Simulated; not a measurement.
# Se4Cm2, PBE +U: a self-consistent calculation at fixed positions

Program: an electronic-structure code (development build), plane waves with its own PAW datasets. The cell is strained, with displaced atoms. It was generated, and needn't be a real material.

## Input

Lengths are in Å, energies in eV and positions fractional. Keys for the starting density, mixing and convergence are left out.

```yaml
crystal:
  lattice:
    - [4.029044, 0.094692, -0.062377]
    - [0.094692, 3.968739, 0.032909]
    - [-0.127449, 0.06724, 8.264686]
  atoms:
    - { symbol: Se, position: [0.081305, 0.980203, 0.013329] }
    - { symbol: Se, position: [0.486214, 0.483484, 0.026299] }
    - { symbol: Se, position: [0.563962, 0.990258, 0.623399] }
    - { symbol: Se, position: [0.954992, 0.407405, 0.364189] }
    - { symbol: Cm, position: [0.514533, 0.052905, 0.272466] }
    - { symbol: Cm, position: [0.994771, 0.464719, 0.735838] }
kpoints:
  mp_grid: { grid: [5, 5, 2], shift: [0.0, 0.0, 0.5] }
magnetization:
  spin_polarized: true
scf:
  occupations: { method: gaussian, width: 0.157 }
hamiltonian:
  pseudopotentials: { kind: paw }
  xc: pbe
  hubbard:
    projectors: all-electron-ortho-atomic
    sites: [{ species: Cm, l: f, u_eff: 5.7 }]
basis:
  ecutwfc: 420
```

## Result

- Free energy: -54270.0959 eV per cell, -9045.0160 eV per atom (its zero depends on the PAW datasets)
- Energy extrapolated to zero smearing: -54270.0926 eV per cell
- Valence electrons: 100
- k-points at the start of the run: 25
- Spin: collinear
- Total spin moment of the cell: about 14.0 μB

Electrons near each atom are the smooth valence density's integral over a sphere (radii in Å: Se 1.40, Cm 1.40). The spheres may overlap, only waves up to 11 Å⁻¹ are summed, and the values aren't ionic charges. The spin moments are the program's own, from other spheres that don't overlap.

| Atom | Electrons | Spin moment, μB |
|---|---|---|
| Se 1 | 15.18 | -0.03 |
| Se 2 | 15.21 | -0.03 |
| Se 3 | 15.22 | -0.07 |
| Se 4 | 15.38 | -0.05 |
| Cm 5 | 15.66 | 6.45 |
| Cm 6 | 15.33 | 6.77 |

Long-wave Fourier components of the smooth valence density, as its integral over the cell times exp(-iG·r), in electrons:

| h k l | d, Å | Re | Im |
|---|---|---|---|
| 0 0 1 | 8.261 | 5.42 | -4.49 |
| 0 0 2 | 4.130 | -0.86 | -5.14 |
| 1 0 0 | 4.024 | -1.06 | 2.83 |
| 0 1 0 | 3.965 | 1.76 | -12.6 |
| 1 0 -1 | 3.663 | 0.31 | -19.7 |
| 0 1 1 | 3.599 | -9.27 | 0.58 |
| 1 0 1 | 3.574 | -1.28 | -6.04 |
| 0 1 -1 | 3.550 | 4.42 | 9.01 |
| 1 0 -2 | 2.929 | -2.60 | -25.3 |
| 1 1 0 | 2.894 | -14.0 | -5.09 |
| 0 1 2 | 2.886 | 9.08 | -7.87 |
| 1 0 2 | 2.838 | -2.76 | 10.2 |
| 0 1 -2 | 2.836 | -4.52 | 19.5 |
| 1 -1 0 | 2.759 | -17.5 | 0.91 |

This state isn't known to be the ground state. An open f shell has many self-consistent states, and a run often ends in a higher one.
